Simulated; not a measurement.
# Sb2Te3, PBE: a self-consistent calculation at fixed positions

Program: an electronic-structure code (development build), plane waves with its own PAW datasets. The cell is strained, with displaced atoms. It was generated, and needn't be a real material.

## Input

Lengths are in Å, energies in eV and positions fractional. Keys for the starting density, mixing and convergence are left out.

```yaml
crystal:
  lattice:
    - [4.406056, -0.027353, -0.037267]
    - [-2.226716, 3.821644, -0.029497]
    - [-2.298495, 1.152405, 9.984073]
  atoms:
    - { symbol: Sb, position: [0.622289, 0.393224, 0.797212] }
    - { symbol: Sb, position: [0.398686, 0.589163, 0.205906] }
    - { symbol: Te, position: [0.804239, 0.218326, 0.375221] }
    - { symbol: Te, position: [0.200735, 0.798454, 0.636162] }
    - { symbol: Te, position: [0.999728, 0.008204, 0.990994] }
kpoints:
  mp_grid: { grid: [5, 5, 2], shift: [0.5, 0.5, 0.0] }
magnetization:
  spin_polarized: false
scf:
  occupations: { method: fermi_dirac }
  lower_state_search: "off"
hamiltonian:
  pseudopotentials: { kind: paw }
  xc: pbe
basis:
  ecutwfc: 420
```

## Result

- Free energy: -33909.3376 eV per cell, -6781.8675 eV per atom (its zero depends on the PAW datasets)
- Energy extrapolated to zero smearing: -33909.3295 eV per cell
- Valence electrons: 78
- k-points at the start of the run: 26
- Spin: not polarised

Electrons near each atom are the smooth valence density's integral over a sphere (radii in Å: Sb 1.40, Te 1.40). The spheres may overlap, only waves up to 11 Å⁻¹ are summed, and the values aren't ionic charges.

| Atom | Electrons |
|---|---|
| Sb 1 | 12.91 |
| Sb 2 | 12.85 |
| Te 3 | 14.00 |
| Te 4 | 14.05 |
| Te 5 | 14.04 |

Long-wave Fourier components of the smooth valence density, as the integral over the cell of the density times exp(-iG·r), in electrons:

| h k l | d, Å | Re | Im |
|---|---|---|---|
| 0 0 1 | 9.978 | 2.49 | 1.52 |
| 0 0 2 | 4.989 | -8.95 | 1.96 |
| 1 -1 -1 | 3.804 | -2.67 | 2.22 |
| 0 1 0 | 3.789 | -0.24 | -1.78 |
| 1 0 0 | 3.749 | 2.43 | 0.93 |
| 1 -1 0 | 3.712 | -2.33 | -0.71 |
| 1 0 -1 | 3.701 | -0.83 | -1.45 |
| 0 1 1 | 3.667 | -1.63 | 2.02 |
| 0 1 -1 | 3.429 | 6.36 | -2.33 |
| 1 -1 -2 | 3.416 | 8.63 | 2.18 |
| 1 0 1 | 3.345 | 3.99 | 1.32 |
| 0 0 3 | 3.326 | 11.4 | 0.46 |
| 1 0 -2 | 3.245 | 46.9 | -0.93 |
| 1 -1 1 | 3.226 | 47.7 | -1.29 |

This state isn't known to be the ground state.
